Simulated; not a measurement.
# Br8Pa2, PBE: a self-consistent calculation at fixed positions

Program: an electronic-structure code (development build), plane waves with its own PAW datasets. The cell is disordered. It was generated, and needn't be a real material.

## Input

Lengths are in Å, energies in eV and positions fractional. Keys for the starting density, mixing and convergence are left out.

```yaml
crystal:
  lattice:
    - [6.94051, 0.495092, 0.908884]
    - [-0.46029, 7.374784, 1.549855]
    - [-0.428415, 0.361885, 6.089799]
  atoms:
    - { symbol: Br, position: [0.407528, 0.443265, 0.261439] }
    - { symbol: Br, position: [0.147857, 0.413664, 0.659564] }
    - { symbol: Br, position: [0.760025, 0.138843, 0.83259] }
    - { symbol: Br, position: [0.038851, 0.933415, 0.197692] }
    - { symbol: Br, position: [0.050916, 0.905453, 0.681461] }
    - { symbol: Br, position: [0.748629, 0.536725, 0.645746] }
    - { symbol: Br, position: [0.351111, 0.072434, 0.865353] }
    - { symbol: Br, position: [0.60714, 0.751714, 0.95357] }
    - { symbol: Pa, position: [0.557794, 0.968259, 0.385276] }
    - { symbol: Pa, position: [0.921065, 0.385124, 0.184841] }
kpoints:
  mp_grid: { grid: [3, 3, 3], shift: [0.0, 0.5, 0.0] }
magnetization:
  spin_polarized: false
scf:
  occupations: { method: fermi_dirac }
  lower_state_search: "off"
hamiltonian:
  pseudopotentials: { kind: paw }
  xc: pbe
basis:
  ecutwfc: 420
```

## Result

- Free energy: -49561.1007 eV per cell, -4956.1101 eV per atom (its zero depends on the PAW datasets)
- Energy extrapolated to zero smearing: -49560.6781 eV per cell
- Valence electrons: 82
- k-points at the start of the run: 14
- Spin: not polarised

Electrons near each atom are the smooth valence density's integral over a sphere (radii in Å: Br 1.40, Pa 1.40). The spheres may overlap, only waves up to 11 Å⁻¹ are summed, and the values aren't ionic charges.

| Atom | Electrons |
|---|---|
| Br 1 | 5.99 |
| Br 2 | 6.02 |
| Br 3 | 6.03 |
| Br 4 | 5.98 |
| Br 5 | 5.97 |
| Br 6 | 6.03 |
| Br 7 | 6.03 |
| Br 8 | 6.05 |
| Pa 9 | 9.46 |
| Pa 10 | 9.46 |

Long-wave Fourier components of the smooth valence density, as its integral over the cell times exp(-iG·r), in electrons:

| h k l | d, Å | Re | Im |
|---|---|---|---|
| 0 1 0 | 7.276 | 5.53 | -4.11 |
| 1 0 0 | 7.002 | 1.57 | 8.01 |
| 0 0 1 | 5.885 | 1.15 | -0.65 |
| 0 1 1 | 5.316 | -0.12 | 1.46 |
| 1 1 0 | 5.093 | -7.69 | -6.36 |
| 1 -1 0 | 4.998 | -3.84 | 2.97 |
| 1 0 1 | 4.636 | 1.55 | 3.46 |
| 1 0 -1 | 4.385 | 0.65 | -0.11 |
| 1 1 1 | 4.373 | 3.33 | -6.93 |
| 1 -1 -1 | 4.107 | -3.37 | -2.53 |
| 0 1 -1 | 4.078 | 2.84 | -3.98 |
| 0 2 0 | 3.638 | 16.3 | 12.4 |
| 1 -1 1 | 3.568 | 5.47 | 3.29 |
| 0 2 1 | 3.542 | 3.51 | -8.47 |

This state isn't known to be the ground state.
